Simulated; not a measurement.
# Sn4W16, r2SCAN: a self-consistent calculation at fixed positions

Program: an electronic-structure code (development build), plane waves with its own PAW datasets. The cell is disordered. It was generated, and needn't be a real material.

## Input

Lengths are in Å, energies in eV and positions fractional. Keys for the starting density, mixing and convergence are left out.

```yaml
crystal:
  lattice:
    - [7.990897, -0.931184, 1.530131]
    - [-0.160945, 9.036698, -1.09091]
    - [-4.435521, 0.877672, 7.223671]
  atoms:
    - { symbol: Sn, position: [0.091346, 0.658975, 0.284755] }
    - { symbol: Sn, position: [0.433254, 0.431103, 0.862598] }
    - { symbol: Sn, position: [0.754665, 0.485686, 0.334451] }
    - { symbol: Sn, position: [0.224399, 0.276894, 0.263732] }
    - { symbol: W, position: [0.531409, 0.845151, 0.597596] }
    - { symbol: W, position: [0.418626, 0.776011, 0.208888] }
    - { symbol: W, position: [0.812666, 0.411147, 0.02036] }
    - { symbol: W, position: [0.098683, 0.578761, 0.628788] }
    - { symbol: W, position: [0.635279, 0.903269, 0.98585] }
    - { symbol: W, position: [0.199086, 0.006351, 0.490723] }
    - { symbol: W, position: [0.069903, 0.943863, 0.096919] }
    - { symbol: W, position: [0.17682, 0.501454, 0.003756] }
    - { symbol: W, position: [0.199062, 0.133033, 0.837385] }
    - { symbol: W, position: [0.860399, 0.264544, 0.606596] }
    - { symbol: W, position: [0.859699, 0.693049, 0.809055] }
    - { symbol: W, position: [0.516037, 0.113612, 0.306658] }
    - { symbol: W, position: [0.822421, 0.833447, 0.437918] }
    - { symbol: W, position: [0.514243, 0.477556, 0.532894] }
    - { symbol: W, position: [0.875031, 0.147572, 0.263733] }
    - { symbol: W, position: [0.554285, 0.171688, 0.745865] }
kpoints:
  mp_grid: { grid: [3, 2, 3], shift: [0.0, 0.0, 0.5] }
magnetization:
  spin_polarized: false
scf:
  occupations: { method: fermi_dirac, width: 0.0143 }
  lower_state_search: "off"
hamiltonian:
  pseudopotentials: { kind: paw }
  xc: r2scan
basis:
  ecutwfc: 500
```

## Result

- Free energy: -190453.1228 eV per cell, -9522.6561 eV per atom (its zero depends on the PAW datasets)
- Energy extrapolated to zero smearing: -190453.1127 eV per cell
- Valence electrons: 280
- k-points at the start of the run: 10
- Spin: not polarised

Electrons near each atom are the smooth valence density's integral over a sphere (radii in Å: Sn 1.40, W 1.40). The spheres may overlap, only waves up to 11 Å⁻¹ are summed, and the values aren't ionic charges.

| Atom | Electrons |
|---|---|
| Sn 1 | 12.13 |
| Sn 2 | 12.18 |
| Sn 3 | 12.16 |
| Sn 4 | 12.22 |
| W 5 | 11.78 |
| W 6 | 11.85 |
| W 7 | 11.91 |
| W 8 | 11.83 |
| W 9 | 11.74 |
| W 10 | 11.82 |
| W 11 | 11.82 |
| W 12 | 11.93 |
| W 13 | 11.76 |
| W 14 | 11.77 |
| W 15 | 11.74 |
| W 16 | 11.79 |
| W 17 | 11.75 |
| W 18 | 11.78 |
| W 19 | 11.88 |
| W 20 | 11.82 |

Long-wave Fourier components of the smooth valence density, as its integral over the cell times exp(-iG·r), in electrons:

| h k l | d, Å | Re | Im |
|---|---|---|---|
| 0 1 0 | 8.986 | -3.94 | -5.50 |
| 0 0 1 | 7.937 | -10.9 | -14.6 |
| 1 0 0 | 7.538 | 3.38 | 3.80 |
| 1 0 -1 | 6.851 | 11.6 | 4.85 |
| 1 -1 0 | 6.291 | -6.40 | -8.83 |
| 0 1 -1 | 6.099 | -12.3 | 8.34 |
| 0 1 1 | 5.809 | -0.51 | -15.3 |
| 1 -1 -1 | 5.740 | -3.46 | 0.16 |
| 1 1 0 | 5.369 | -13.5 | 3.96 |
| 1 1 -1 | 5.197 | 4.91 | 20.9 |
| 1 0 1 | 4.681 | 1.75 | -24.3 |
| 0 2 0 | 4.493 | 10.4 | 0.83 |
| 1 -1 1 | 4.388 | 8.65 | 18.4 |
| 1 0 -2 | 4.197 | 8.93 | 15.9 |

This state isn't known to be the ground state.
